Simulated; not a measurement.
# ReCu, PBEsol +U: a self-consistent calculation at fixed positions

Program: an electronic-structure code (development build), plane waves with its own PAW datasets. The cell is a known structure type with other elements put in, at an estimated volume. It was generated, and needn't be a real material.

## Input

Lengths are in Å, energies in eV and positions fractional. Keys for the starting density, mixing and convergence are left out.

```yaml
crystal:
  lattice:
    - [3.06899135, 0.0, 0.0]
    - [0.0, 3.06899135, 0.0]
    - [0.0, 0.0, 3.06899135]
  atoms:
    - { symbol: Re, position: [0.0, 0.0, 0.0] }
    - { symbol: Cu, position: [0.5, 0.5, 0.5] }
kpoints:
  mp_grid: { grid: [6, 6, 6], shift: [0.5, 0.5, 0.5] }
magnetization:
  spin_polarized: false
scf:
  occupations: { method: gaussian, width: 0.2823 }
  lower_state_search: "off"
hamiltonian:
  pseudopotentials: { kind: paw }
  xc: pbesol
  hubbard:
    projectors: all-electron-ortho-atomic
    sites:
      - { species: Cu, l: d, u_eff: 4.75 }
      - { species: Re, l: d, u_eff: 3.85 }
basis:
  ecutwfc: 420
```

## Result

- Free energy: -17319.2543 eV per cell, -8659.6271 eV per atom (its zero depends on the PAW datasets)
- Energy extrapolated to zero smearing: -17319.2122 eV per cell
- Valence electrons: 34
- k-points at the start of the run: 10
- Spin: not polarised

Electrons near each atom are the smooth valence density's integral over a sphere (radii in Å: Re 1.40, Cu 1.40). The spheres may overlap, only waves up to 11 Å⁻¹ are summed, and the values aren't ionic charges.

| Atom | Electrons |
|---|---|
| Re 1 | 13.52 |
| Cu 2 | 18.88 |

Eigenvalues of the Hubbard occupation matrices (for one spin):

- Re 1 5d: 0.55 0.55 0.55 0.71 0.71
- Cu 2 3d: 0.95 0.95 0.95 1.00 1.00

Long-wave Fourier components of the smooth valence density, as its integral over the cell times exp(-iG·r), in electrons:

| h k l | d, Å | Re | Im |
|---|---|---|---|
| 0 0 1 | 3.069 | -6.36 | 0.00 |
| 0 1 0 | 3.069 | -6.36 | 0.00 |
| 1 0 0 | 3.069 | -6.36 | 0.00 |
| 0 1 1 | 2.170 | 17.3 | 0.00 |
| 0 1 -1 | 2.170 | 17.3 | 0.00 |
| 1 0 1 | 2.170 | 17.3 | 0.00 |
| 1 0 -1 | 2.170 | 17.3 | 0.00 |
| 1 1 0 | 2.170 | 17.3 | 0.00 |
| 1 -1 0 | 2.170 | 17.3 | 0.00 |
| 1 1 1 | 1.772 | -6.71 | 0.00 |
| 1 1 -1 | 1.772 | -6.71 | 0.00 |
| 1 -1 1 | 1.772 | -6.71 | 0.00 |
| 1 -1 -1 | 1.772 | -6.71 | 0.00 |
| 0 0 2 | 1.534 | 11.4 | 0.00 |

This state isn't known to be the ground state.
